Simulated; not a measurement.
# VN, a composed functional: a self-consistent calculation at fixed positions

Program: an electronic-structure code (development build), plane waves with its own PAW datasets. The cell is strained, with displaced atoms. It was generated, and needn't be a real material.

## Input

Lengths are in Å, energies in eV and positions fractional. Keys for the starting density, mixing and convergence are left out.

```yaml
crystal:
  lattice:
    - [-0.01263, 2.089077, 2.103763]
    - [2.055299, -0.016167, 2.1073]
    - [2.053842, 2.091157, -0.01471]
  atoms:
    - { symbol: V, position: [0.979079, 0.961342, 0.04863] }
    - { symbol: "N", position: [0.511567, 0.51044, 0.526375] }
kpoints:
  mp_grid: { grid: [7, 7, 7], shift: [0.0, 0.5, 0.5] }
magnetization:
  spin_polarized: false
scf:
  occupations: { method: fermi_dirac, width: 0.0422 }
  lower_state_search: "off"
hamiltonian:
  pseudopotentials: { kind: paw }
  xc: { exchange: rpbe, correlation: pbe }
basis:
  ecutwfc: 420
```

## Result

- Free energy: -3304.0710 eV per cell, -1652.0355 eV per atom (its zero depends on the PAW datasets)
- Energy extrapolated to zero smearing: -3304.0660 eV per cell
- Valence electrons: 18
- k-points at the start of the run: 172
- Spin: not polarised

Electrons near each atom are the smooth valence density's integral over a sphere (radii in Å: V 1.40, N 1.02). The spheres may overlap, only waves up to 11 Å⁻¹ are summed, and the values aren't ionic charges.

| Atom | Electrons |
|---|---|
| V 1 | 12.94 |
| N 2 | 5.05 |

Long-wave Fourier components of the smooth valence density, as its integral over the cell times exp(-iG·r), in electrons:

| h k l | d, Å | Re | Im |
|---|---|---|---|
| 0 1 0 | 2.422 | 4.01 | 1.89 |
| 0 0 1 | 2.419 | 3.92 | -1.65 |
| 1 0 0 | 2.417 | 4.15 | 1.13 |
| 1 1 1 | 2.397 | 4.29 | 1.33 |
| 1 1 0 | 2.113 | 7.89 | 1.91 |
| 1 0 1 | 2.098 | 8.11 | -1.57 |
| 0 1 1 | 2.061 | 8.00 | -0.87 |
| 0 1 -1 | 1.495 | 4.20 | 2.02 |
| 2 1 1 | 1.482 | 4.51 | 0.33 |
| 1 0 -1 | 1.479 | 4.27 | 1.61 |
| 1 -1 0 | 1.475 | 4.58 | -0.40 |
| 1 2 1 | 1.471 | 4.32 | 0.72 |
| 1 1 2 | 1.465 | 4.33 | -1.29 |
| 1 1 -1 | 1.274 | 1.50 | 1.61 |

This state isn't known to be the ground state.
